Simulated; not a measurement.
# Ce7P7, a composed functional: a self-consistent calculation at fixed positions

Program: an electronic-structure code (development build), plane waves with its own PAW datasets. The cell is a slab in vacuum. It was generated, and needn't be a real material.

## Input

Lengths are in Å, energies in eV and positions fractional. Keys for the starting density, mixing and convergence are left out.

```yaml
crystal:
  lattice:
    - [4.16548, 0.0, 0.0]
    - [-2.082982, -3.607008, 0.0]
    - [0.0, 0.0, 37.351681]
  atoms:
    - { symbol: Ce, position: [0.776342, 0.305037, 0.071926] }
    - { symbol: Ce, position: [0.374183, 0.487432, 0.161966] }
    - { symbol: Ce, position: [0.158203, 0.947718, 0.247745] }
    - { symbol: Ce, position: [0.815614, 0.205247, 0.334079] }
    - { symbol: Ce, position: [0.390409, 0.607325, 0.424782] }
    - { symbol: Ce, position: [0.159987, 0.951623, 0.521108] }
    - { symbol: Ce, position: [0.727676, 0.26621, 0.608789] }
    - { symbol: P, position: [0.411818, 0.659745, 0.019773] }
    - { symbol: P, position: [0.140716, 0.925953, 0.108713] }
    - { symbol: P, position: [0.713452, 0.197614, 0.204714] }
    - { symbol: P, position: [0.438087, 0.618504, 0.292536] }
    - { symbol: P, position: [0.1645, 0.954266, 0.380553] }
    - { symbol: P, position: [0.81571, 0.213434, 0.488558] }
    - { symbol: P, position: [0.343227, 0.490353, 0.568224] }
kpoints:
  mp_grid: { grid: [5, 5, 1], shift: [0.0, 0.0, 0.0] }
magnetization:
  spin_polarized: false
scf:
  occupations: { method: fermi_dirac, width: 0.0128 }
  lower_state_search: "off"
hamiltonian:
  pseudopotentials: { kind: paw }
  xc: { exchange: { pbe: 0.35, rpbe: 0.65 }, correlation: pbe }
basis:
  ecutwfc: 420
```

## Result

- Free energy: -51390.9731 eV per cell, -3670.7838 eV per atom (its zero depends on the PAW datasets)
- Energy extrapolated to zero smearing: -51390.9571 eV per cell
- Valence electrons: 119
- k-points at the start of the run: 13
- Spin: not polarised

Electrons near each atom are the smooth valence density's integral over a sphere (radii in Å: Ce 1.40, P 1.39). The spheres may overlap, only waves up to 11 Å⁻¹ are summed, and the values aren't ionic charges.

| Atom | Electrons |
|---|---|
| Ce 1 | 9.34 |
| Ce 2 | 9.30 |
| Ce 3 | 9.38 |
| Ce 4 | 9.37 |
| Ce 5 | 9.28 |
| Ce 6 | 9.50 |
| Ce 7 | 9.36 |
| P 8 | 4.02 |
| P 9 | 4.65 |
| P 10 | 4.69 |
| P 11 | 4.68 |
| P 12 | 4.62 |
| P 13 | 4.66 |
| P 14 | 4.68 |

Long-wave Fourier components of the smooth valence density, as the integral over the cell of the density times exp(-iG·r), in electrons:

| h k l | d, Å | Re | Im |
|---|---|---|---|
| 0 0 1 | 37.352 | -24.7 | -48.9 |
| 0 0 2 | 18.676 | 10.9 | -18.9 |
| 0 0 3 | 12.451 | -5.88 | 2.76 |
| 0 0 4 | 9.338 | -4.47 | -16.4 |
| 0 0 5 | 7.470 | 3.40 | -1.38 |
| 0 0 6 | 6.225 | -6.35 | -3.44 |
| 0 0 7 | 5.336 | -4.21 | -4.99 |
| 0 0 8 | 4.669 | 0.84 | -0.37 |
| 0 0 9 | 4.150 | -8.68 | 5.62 |
| 0 0 10 | 3.735 | 1.92 | -7.86 |
| 1 -1 0 | 3.607 | -8.18 | 3.15 |
| 1 0 0 | 3.607 | -2.31 | -4.80 |
| 0 1 0 | 3.607 | 0.33 | -9.63 |
| 1 -1 1 | 3.591 | 4.30 | -2.25 |

This state isn't known to be the ground state. Spin polarisation was switched off, and a magnetic state may lie much lower.
